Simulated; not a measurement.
# Au2S2, PBE: a self-consistent calculation at fixed positions

Program: an electronic-structure code (development build), plane waves with its own PAW datasets. The cell is a known structure type with other elements put in, then strained and with its atoms displaced. It was generated, and needn't be a real material.

## Input

Lengths are in Å, energies in eV and positions fractional. Keys for the starting density, mixing and convergence are left out.

```yaml
crystal:
  lattice:
    - [1.758805, 3.046206, -0.00629]
    - [-1.825309, 3.084602, 0.066188]
    - [-0.112766, 0.053806, 5.655856]
  atoms:
    - { symbol: Au, position: [0.961106, 0.012252, 0.017744] }
    - { symbol: Au, position: [0.000789, 0.995077, 0.531324] }
    - { symbol: S, position: [0.337589, 0.356501, 0.273338] }
    - { symbol: S, position: [0.712395, 0.638164, 0.733221] }
kpoints:
  mp_grid: { grid: [6, 6, 3], shift: [0.5, 0.5, 0.5] }
magnetization:
  spin_polarized: false
scf:
  occupations: { method: gaussian, width: 0.0224 }
  lower_state_search: "off"
hamiltonian:
  pseudopotentials: { kind: paw }
  xc: pbe
basis:
  ecutwfc: 420
```

## Result

- Free energy: -28099.8552 eV per cell, -7024.9638 eV per atom (its zero depends on the PAW datasets)
- Energy extrapolated to zero smearing: -28099.8546 eV per cell
- Valence electrons: 50
- k-points at the start of the run: 54
- Spin: not polarised

Electrons near each atom are the smooth valence density's integral over a sphere (radii in Å: Au 1.40, S 1.32). The spheres may overlap, only waves up to 11 Å⁻¹ are summed, and the values aren't ionic charges.

| Atom | Electrons |
|---|---|
| Au 1 | 18.05 |
| Au 2 | 18.29 |
| S 3 | 5.56 |
| S 4 | 5.74 |

Long-wave Fourier components of the smooth valence density, as its integral over the cell times exp(-iG·r), in electrons:

| h k l | d, Å | Re | Im |
|---|---|---|---|
| 0 0 1 | 5.652 | -0.93 | 1.39 |
| 0 1 0 | 3.121 | 20.6 | -0.61 |
| 1 1 0 | 3.064 | 21.1 | 2.64 |
| 1 0 0 | 3.064 | 21.4 | 3.15 |
| 0 0 2 | 2.826 | 16.6 | -6.51 |
| 0 1 1 | 2.785 | -3.14 | -0.22 |
| 1 0 -1 | 2.722 | 3.67 | 1.13 |
| 1 1 1 | 2.715 | 4.12 | 1.75 |
| 0 1 -1 | 2.682 | 3.87 | -1.87 |
| 1 1 -1 | 2.673 | -3.50 | 0.97 |
| 1 0 1 | 2.666 | -3.39 | 4.13 |
| 0 1 2 | 2.142 | 16.7 | -5.20 |
| 1 0 -2 | 2.103 | 14.2 | 6.38 |
| 1 1 2 | 2.097 | 15.2 | -3.22 |

This state isn't known to be the ground state.
